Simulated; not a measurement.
# Rb2F8Au2Cd, PBE: a self-consistent calculation at fixed positions

Program: an electronic-structure code (development build), plane waves with its own PAW datasets. The cell is a crystal's, with a point defect. It was generated, and needn't be a real material.

## Input

Lengths are in Å, energies in eV and positions fractional. Keys for the starting density, mixing and convergence are left out.

```yaml
crystal:
  lattice:
    - [0.017003, 6.511319, 0.005265]
    - [6.614749, 0.017003, -0.026954]
    - [3.341718, 3.259114, -6.174618]
  atoms:
    - { symbol: Rb, position: [0.268278, 0.295275, 0.490806] }
    - { symbol: Rb, position: [0.745662, 0.731863, 0.494004] }
    - { symbol: F, position: [0.800842, 0.315568, 0.746645] }
    - { symbol: F, position: [0.30392, 0.47392, 0.708305] }
    - { symbol: F, position: [0.493614, 0.005497, 0.730484] }
    - { symbol: F, position: [0.989114, 0.76026, 0.729095] }
    - { symbol: F, position: [0.655852, 0.539916, 0.267431] }
    - { symbol: F, position: [0.234817, 0.705607, 0.225759] }
    - { symbol: F, position: [0.054215, 0.205097, 0.241708] }
    - { symbol: F, position: [0.560534, 0.043001, 0.230703] }
    - { symbol: Au, position: [0.509439, 0.989025, 0.976786] }
    - { symbol: Au, position: [0.02286, 0.520632, 0.978464] }
    - { symbol: Cd, position: [0.353659, 0.623605, 0.976873] }
kpoints:
  mp_grid: { grid: [3, 3, 3], shift: [0.5, 0.0, 0.5] }
magnetization:
  spin_polarized: false
scf:
  occupations: { method: fermi_dirac, width: 0.0144 }
  lower_state_search: "off"
hamiltonian:
  pseudopotentials: { kind: paw }
  xc: pbe
total_charge: 1
basis:
  ecutwfc: 420
```

## Result

- Free energy: -47552.4714 eV per cell, -3657.8824 eV per atom (its zero depends on the PAW datasets)
- Energy extrapolated to zero smearing: -47552.4651 eV per cell
- Valence electrons: 131
- k-points at the start of the run: 14
- Spin: not polarised

Electrons near each atom are the smooth valence density's integral over a sphere (radii in Å: Rb 1.40, F 0.96, Au 1.40, Cd 1.40). The spheres may overlap, only waves up to 11 Å⁻¹ are summed, and the values aren't ionic charges.

| Atom | Electrons |
|---|---|
| Rb 1 | 7.49 |
| Rb 2 | 7.45 |
| F 3 | 6.53 |
| F 4 | 6.57 |
| F 5 | 6.68 |
| F 6 | 6.61 |
| F 7 | 6.55 |
| F 8 | 6.65 |
| F 9 | 6.54 |
| F 10 | 6.52 |
| Au 11 | 17.67 |
| Au 12 | 17.72 |
| Cd 13 | 18.91 |

Long-wave Fourier components of the smooth valence density, as its integral over the cell times exp(-iG·r), in electrons:

| h k l | d, Å | Re | Im |
|---|---|---|---|
| 0 0 1 | 6.164 | 33.6 | 6.22 |
| 0 1 1 | 5.849 | -9.07 | 11.4 |
| 0 1 0 | 5.809 | -17.3 | 14.7 |
| 1 0 0 | 5.761 | -14.7 | -15.8 |
| 1 0 1 | 5.753 | -8.02 | -13.8 |
| 1 1 1 | 4.652 | -16.0 | -0.64 |
| 1 -1 0 | 4.628 | -32.5 | 20.0 |
| 1 1 2 | 3.722 | -18.2 | 2.49 |
| 1 -1 -1 | 3.713 | -42.7 | 25.8 |
| 1 1 0 | 3.705 | -19.5 | 8.96 |
| 1 -1 1 | 3.689 | -38.6 | 7.66 |
| 0 1 2 | 3.503 | -12.9 | 9.97 |
| 1 0 -1 | 3.478 | -8.29 | -13.9 |
| 0 1 -1 | 3.478 | -4.92 | 15.5 |

This state isn't known to be the ground state.
